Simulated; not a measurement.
# W3CrAl5, r2SCAN: a self-consistent calculation at fixed positions

Program: an electronic-structure code (development build), plane waves with its own PAW datasets. The cell is a crystal's, with a point defect. It was generated, and needn't be a real material.

## Input

Lengths are in Å, energies in eV and positions fractional. Keys for the starting density, mixing and convergence are left out.

```yaml
crystal:
  lattice:
    - [4.850114, 0.027833, -0.054333]
    - [-2.400953, 4.1518, 0.094254]
    - [-0.075684, 0.107907, 6.75898]
  atoms:
    - { symbol: W, position: [0.474365, 0.420028, 0.163044] }
    - { symbol: W, position: [0.99758, 0.461089, 0.850263] }
    - { symbol: W, position: [0.454434, 0.946946, 0.485967] }
    - { symbol: Cr, position: [0.865183, 0.122294, 0.179432] }
    - { symbol: Al, position: [0.696121, 0.857771, 0.832681] }
    - { symbol: Al, position: [0.838661, 0.665889, 0.511457] }
    - { symbol: Al, position: [0.217043, 0.867349, 0.159481] }
    - { symbol: Al, position: [0.33068, 0.163807, 0.771113] }
    - { symbol: Al, position: [0.185038, 0.362161, 0.457827] }
kpoints:
  mp_grid: { grid: [4, 4, 3], shift: [0.5, 0.0, 0.5] }
magnetization:
  spin_polarized: false
scf:
  occupations: { method: cold, width: 0.024 }
  lower_state_search: "off"
hamiltonian:
  pseudopotentials: { kind: paw }
  xc: r2scan
basis:
  ecutwfc: 500
```

## Result

- Free energy: -37272.8876 eV per cell, -4141.4320 eV per atom (its zero depends on the PAW datasets)
- Energy extrapolated to zero smearing: -37272.8877 eV per cell
- Valence electrons: 71
- k-points at the start of the run: 24
- Spin: not polarised

Electrons near each atom are the smooth valence density's integral over a sphere (radii in Å: W 1.40, Cr 1.40, Al 1.40). The spheres may overlap, only waves up to 11 Å⁻¹ are summed, and the values aren't ionic charges.

| Atom | Electrons |
|---|---|
| W 1 | 12.57 |
| W 2 | 12.44 |
| W 3 | 12.71 |
| Cr 4 | 13.68 |
| Al 5 | 2.45 |
| Al 6 | 2.42 |
| Al 7 | 2.74 |
| Al 8 | 2.51 |
| Al 9 | 2.80 |

Long-wave Fourier components of the smooth valence density, as its integral over the cell times exp(-iG·r), in electrons:

| h k l | d, Å | Re | Im |
|---|---|---|---|
| 0 0 1 | 6.755 | 5.05 | -11.4 |
| 1 0 0 | 4.213 | -1.56 | 2.74 |
| 1 -1 0 | 4.169 | -8.94 | 9.58 |
| 0 1 0 | 4.164 | 0.11 | -10.7 |
| 1 -1 -1 | 3.605 | 1.97 | 15.2 |
| 0 1 1 | 3.597 | -20.1 | -16.3 |
| 1 0 -1 | 3.580 | 6.74 | -2.95 |
| 1 0 1 | 3.569 | 15.5 | 13.2 |
| 0 1 -1 | 3.495 | -4.45 | -1.68 |
| 1 -1 1 | 3.492 | 11.9 | -7.66 |
| 0 0 2 | 3.377 | -4.58 | -5.37 |
| 1 -1 -2 | 2.671 | -9.59 | 7.29 |
| 0 1 2 | 2.666 | -0.30 | 3.10 |
| 1 0 -2 | 2.639 | -12.2 | -10.9 |

This state isn't known to be the ground state.
